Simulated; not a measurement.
# F6SiBa, r2SCAN: a self-consistent calculation at fixed positions

Program: an electronic-structure code (development build), plane waves with its own PAW datasets. The cell is strained, with displaced atoms. It was generated, and needn't be a real material.

## Input

Lengths are in Å, energies in eV and positions fractional. Keys for the starting density, mixing and convergence are left out.

```yaml
crystal:
  lattice:
    - [3.455364, 2.059373, 2.329144]
    - [-3.537012, 2.148878, 2.375218]
    - [0.03669, -4.134002, 2.286293]
  atoms:
    - { symbol: F, position: [0.246461, 0.913393, 0.271671] }
    - { symbol: F, position: [0.231632, 0.251205, 0.92514] }
    - { symbol: F, position: [0.906207, 0.23144, 0.236528] }
    - { symbol: F, position: [0.759464, 0.086294, 0.752733] }
    - { symbol: F, position: [0.054916, 0.732057, 0.756405] }
    - { symbol: F, position: [0.727606, 0.742967, 0.058257] }
    - { symbol: Si, position: [0.000732, 0.018657, 0.990837] }
    - { symbol: Ba, position: [0.503927, 0.512154, 0.516446] }
kpoints:
  mp_grid: { grid: [4, 4, 4], shift: [0.5, 0.5, 0.0] }
magnetization:
  spin_polarized: false
scf:
  occupations: { method: methfessel_paxton, width: 0.025 }
  lower_state_search: "off"
hamiltonian:
  pseudopotentials: { kind: paw }
  xc: r2scan
basis:
  ecutwfc: 500
```

## Result

- Free energy: -11474.4059 eV per cell, -1434.3007 eV per atom (its zero depends on the PAW datasets)
- Energy extrapolated to zero smearing: -11474.4059 eV per cell
- Valence electrons: 56
- k-points at the start of the run: 32
- Spin: not polarised

Electrons near each atom are the smooth valence density's integral over a sphere (radii in Å: F 0.96, Si 1.40, Ba 1.40). The spheres may overlap, only waves up to 11 Å⁻¹ are summed, and the values aren't ionic charges.

| Atom | Electrons |
|---|---|
| F 1 | 6.80 |
| F 2 | 6.91 |
| F 3 | 6.92 |
| F 4 | 6.92 |
| F 5 | 6.86 |
| F 6 | 6.81 |
| Si 7 | 9.28 |
| Ba 8 | 7.31 |

Long-wave Fourier components of the smooth valence density, as the integral over the cell of the density times exp(-iG·r), in electrons:

| h k l | d, Å | Re | Im |
|---|---|---|---|
| 0 1 0 | 4.673 | 6.67 | 0.32 |
| 0 0 1 | 4.605 | 7.78 | 1.35 |
| 1 0 0 | 4.566 | 7.69 | 1.54 |
| 0 1 -1 | 3.613 | 5.80 | 0.69 |
| 1 0 -1 | 3.534 | 7.88 | 0.16 |
| 1 -1 0 | 3.495 | 6.34 | 1.74 |
| 1 1 0 | 3.076 | 4.48 | -1.06 |
| 0 1 1 | 3.025 | 2.67 | -2.27 |
| 1 0 1 | 3.012 | 3.06 | 2.31 |
| 1 1 -1 | 2.870 | 6.15 | 1.49 |
| 1 -1 1 | 2.798 | 7.35 | 3.02 |
| 1 -1 -1 | 2.771 | 7.18 | 0.86 |
| 0 2 0 | 2.337 | -12.0 | -2.91 |
| 1 1 1 | 2.330 | -25.9 | -2.68 |

This state isn't known to be the ground state.
